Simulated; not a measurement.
# CaF3Si, PBE: a self-consistent calculation at fixed positions

Program: an electronic-structure code (development build), plane waves with its own PAW datasets. The cell is a known structure type with other elements put in, at an estimated volume. It was generated, and needn't be a real material.

## Input

Lengths are in Å, energies in eV and positions fractional. Keys for the starting density, mixing and convergence are left out.

```yaml
crystal:
  lattice:
    - [3.765895, 0.0, 0.0]
    - [0.0, 3.765895, 0.0]
    - [0.0, 0.0, 3.765895]
  atoms:
    - { symbol: Ca, position: [0.5, 0.5, 0.5] }
    - { symbol: F, position: [0.5, 0.0, 0.0] }
    - { symbol: F, position: [0.0, 0.5, 0.0] }
    - { symbol: F, position: [0.0, 0.0, 0.5] }
    - { symbol: Si, position: [0.0, 0.0, 0.0] }
kpoints:
  mp_grid: { grid: [5, 5, 5], shift: [0.0, 0.0, 0.0] }
magnetization:
  spin_polarized: false
scf:
  occupations: { method: fermi_dirac }
  lower_state_search: "off"
hamiltonian:
  pseudopotentials: { kind: paw }
  xc: pbe
basis:
  ecutwfc: 420
```

## Result

- Free energy: -4874.8036 eV per cell, -974.9607 eV per atom (its zero depends on the PAW datasets)
- Energy extrapolated to zero smearing: -4874.7568 eV per cell
- Valence electrons: 35
- k-points at the start of the run: 10
- Spin: not polarised

Electrons near each atom are the smooth valence density's integral over a sphere (radii in Å: Ca 1.40, F 0.96, Si 1.40). The spheres may overlap, only waves up to 11 Å⁻¹ are summed, and the values aren't ionic charges.

| Atom | Electrons |
|---|---|
| Ca 1 | 8.69 |
| F 2 | 6.82 |
| F 3 | 6.82 |
| F 4 | 6.82 |
| Si 5 | 4.96 |

Long-wave Fourier components of the smooth valence density, as its integral over the cell times exp(-iG·r), in electrons:

| h k l | d, Å | Re | Im |
|---|---|---|---|
| 0 0 1 | 3.766 | 0.93 | 0.00 |
| 0 1 0 | 3.766 | 0.93 | 0.00 |
| 1 0 0 | 3.766 | 0.93 | 0.00 |
| 0 1 1 | 2.663 | 0.80 | 0.00 |
| 0 1 -1 | 2.663 | 0.80 | 0.00 |
| 1 0 1 | 2.663 | 0.80 | 0.00 |
| 1 0 -1 | 2.663 | 0.80 | 0.00 |
| 1 1 0 | 2.663 | 0.80 | 0.00 |
| 1 -1 0 | 2.663 | 0.80 | 0.00 |
| 1 1 1 | 2.174 | -16.8 | 0.00 |
| 1 1 -1 | 2.174 | -16.8 | 0.00 |
| 1 -1 1 | 2.174 | -16.8 | 0.00 |
| 1 -1 -1 | 2.174 | -16.8 | 0.00 |
| 0 0 2 | 1.883 | 14.5 | 0.00 |

This state isn't known to be the ground state.
